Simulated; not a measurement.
# Tb6Ge10, r2SCAN: a self-consistent calculation at fixed positions

Program: an electronic-structure code (development build), plane waves with its own PAW datasets. The cell is a known structure type with other elements put in, then strained and with its atoms displaced. It was generated, and needn't be a real material.

## Input

Lengths are in Å, energies in eV and positions fractional. Keys for the starting density, mixing and convergence are left out.

```yaml
crystal:
  lattice:
    - [6.907391, 0.096282, -0.052142]
    - [-3.370313, 6.036429, -0.110929]
    - [-0.063944, -0.194001, 8.565249]
  atoms:
    - { symbol: Tb, position: [0.318435, 0.020967, 0.985072] }
    - { symbol: Tb, position: [0.695057, 0.641212, 0.500934] }
    - { symbol: Tb, position: [0.952597, 0.309729, 0.013837] }
    - { symbol: Tb, position: [0.364706, 0.024256, 0.522228] }
    - { symbol: Tb, position: [0.637958, 0.664851, 0.995736] }
    - { symbol: Tb, position: [0.023232, 0.324366, 0.522307] }
    - { symbol: Ge, position: [0.398352, 0.335796, 0.247357] }
    - { symbol: Ge, position: [0.912121, 0.598608, 0.258277] }
    - { symbol: Ge, position: [0.651735, 0.052929, 0.252572] }
    - { symbol: Ge, position: [0.351631, 0.397175, 0.779098] }
    - { symbol: Ge, position: [0.586194, 0.910102, 0.768742] }
    - { symbol: Ge, position: [0.042125, 0.639494, 0.761207] }
    - { symbol: Ge, position: [0.334131, 0.661998, 0.256378] }
    - { symbol: Ge, position: [0.684928, 0.344777, 0.754937] }
    - { symbol: Ge, position: [0.02687, 0.954954, 0.249364] }
    - { symbol: Ge, position: [0.954645, 0.968598, 0.75229] }
kpoints:
  mp_grid: { grid: [3, 3, 2], shift: [0.0, 0.0, 0.0] }
magnetization:
  spin_polarized: false
scf:
  occupations: { method: fermi_dirac }
  lower_state_search: standard
hamiltonian:
  pseudopotentials: { kind: paw }
  xc: r2scan
basis:
  ecutwfc: 500
```

## Result

- Free energy: -102746.1123 eV per cell, -6421.6320 eV per atom (its zero depends on the PAW datasets)
- Energy extrapolated to zero smearing: -102745.7565 eV per cell
- Valence electrons: 254
- k-points at the start of the run: 10
- Spin: not polarised

Electrons near each atom are the smooth valence density's integral over a sphere (radii in Å: Tb 1.40, Ge 1.40). The spheres may overlap, only waves up to 11 Å⁻¹ are summed, and the values aren't ionic charges.

| Atom | Electrons |
|---|---|
| Tb 1 | 16.83 |
| Tb 2 | 16.86 |
| Tb 3 | 16.79 |
| Tb 4 | 16.79 |
| Tb 5 | 16.94 |
| Tb 6 | 16.76 |
| Ge 7 | 13.01 |
| Ge 8 | 13.23 |
| Ge 9 | 12.93 |
| Ge 10 | 13.07 |
| Ge 11 | 13.11 |
| Ge 12 | 13.11 |
| Ge 13 | 13.04 |
| Ge 14 | 13.28 |
| Ge 15 | 13.15 |
| Ge 16 | 13.13 |

Long-wave Fourier components of the smooth valence density, as its integral over the cell times exp(-iG·r), in electrons:

| h k l | d, Å | Re | Im |
|---|---|---|---|
| 0 0 1 | 8.558 | 4.56 | 5.31 |
| 0 1 0 | 6.078 | -1.25 | -0.17 |
| 1 0 0 | 6.075 | -1.71 | 7.74 |
| 1 -1 0 | 5.935 | 6.36 | -9.20 |
| 0 1 -1 | 5.064 | -3.52 | -0.23 |
| 1 0 -1 | 5.037 | 4.62 | 0.20 |
| 1 -1 1 | 4.900 | 1.92 | 3.41 |
| 1 0 1 | 4.875 | -11.5 | 0.57 |
| 1 -1 -1 | 4.855 | 0.53 | 5.47 |
| 0 1 1 | 4.854 | 8.68 | 0.03 |
| 0 0 2 | 4.279 | -28.1 | 4.24 |
| 0 1 -2 | 3.575 | 8.05 | -10.1 |
| 1 0 -2 | 3.557 | -2.99 | 6.00 |
| 1 1 0 | 3.537 | -24.9 | -20.2 |

This state isn't known to be the ground state.
